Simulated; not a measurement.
# Br6InRb2, r2SCAN: a self-consistent calculation at fixed positions

Program: an electronic-structure code (development build), plane waves with its own PAW datasets. The cell is a known structure type with other elements put in, then strained and with its atoms displaced. It was generated, and needn't be a real material.

## Input

Lengths are in Å, energies in eV and positions fractional. Keys for the starting density, mixing and convergence are left out.

```yaml
crystal:
  lattice:
    - [-0.01516, 5.735486, 5.384851]
    - [5.499518, 0.169906, 5.199784]
    - [5.405966, 5.456867, 0.263459]
  atoms:
    - { symbol: Br, position: [0.770905, 0.233748, 0.216613] }
    - { symbol: Br, position: [0.270711, 0.708815, 0.254197] }
    - { symbol: Br, position: [0.265757, 0.735268, 0.71911] }
    - { symbol: Br, position: [0.709801, 0.291131, 0.789382] }
    - { symbol: Br, position: [0.250372, 0.259319, 0.788448] }
    - { symbol: Br, position: [0.756239, 0.768891, 0.22435] }
    - { symbol: In, position: [0.504248, 0.472601, 0.51383] }
    - { symbol: Rb, position: [0.254341, 0.261514, 0.229968] }
    - { symbol: Rb, position: [0.727867, 0.738835, 0.731142] }
kpoints:
  mp_grid: { grid: [3, 3, 3], shift: [0.5, 0.0, 0.0] }
magnetization:
  spin_polarized: false
scf:
  occupations: { method: cold, width: 0.1104 }
  lower_state_search: "off"
hamiltonian:
  pseudopotentials: { kind: paw }
  xc: r2scan
basis:
  ecutwfc: 500
```

## Result

- Free energy: -28935.8597 eV per cell, -3215.0955 eV per atom (its zero depends on the PAW datasets)
- Energy extrapolated to zero smearing: -28935.8679 eV per cell
- Valence electrons: 73
- k-points at the start of the run: 14
- Spin: not polarised

Electrons near each atom are the smooth valence density's integral over a sphere (radii in Å: Br 1.40, In 1.40, Rb 1.40). The spheres may overlap, only waves up to 11 Å⁻¹ are summed, and the values aren't ionic charges.

| Atom | Electrons |
|---|---|
| Br 1 | 6.01 |
| Br 2 | 6.05 |
| Br 3 | 6.11 |
| Br 4 | 6.06 |
| Br 5 | 6.14 |
| Br 6 | 5.98 |
| In 7 | 11.38 |
| Rb 8 | 7.44 |
| Rb 9 | 7.44 |

Long-wave Fourier components of the smooth valence density, as its integral over the cell times exp(-iG·r), in electrons:

| h k l | d, Å | Re | Im |
|---|---|---|---|
| 1 0 0 | 6.382 | -14.1 | 0.02 |
| 1 1 1 | 6.366 | -8.65 | -0.16 |
| 0 1 0 | 6.090 | -14.3 | -1.82 |
| 0 0 1 | 5.952 | -7.17 | 0.69 |
| 1 0 1 | 5.495 | 7.88 | -2.49 |
| 0 1 1 | 5.459 | 7.33 | -6.68 |
| 1 1 0 | 5.147 | 7.84 | 2.39 |
| 2 1 1 | 3.925 | 11.2 | 4.88 |
| 1 -1 0 | 3.914 | 12.3 | 0.70 |
| 1 1 2 | 3.833 | 11.1 | 0.03 |
| 1 2 1 | 3.775 | 10.5 | 2.94 |
| 1 0 -1 | 3.715 | 11.2 | 3.63 |
| 0 1 -1 | 3.608 | 10.9 | -0.51 |
| 2 0 1 | 3.388 | -5.67 | 1.54 |

This state isn't known to be the ground state.
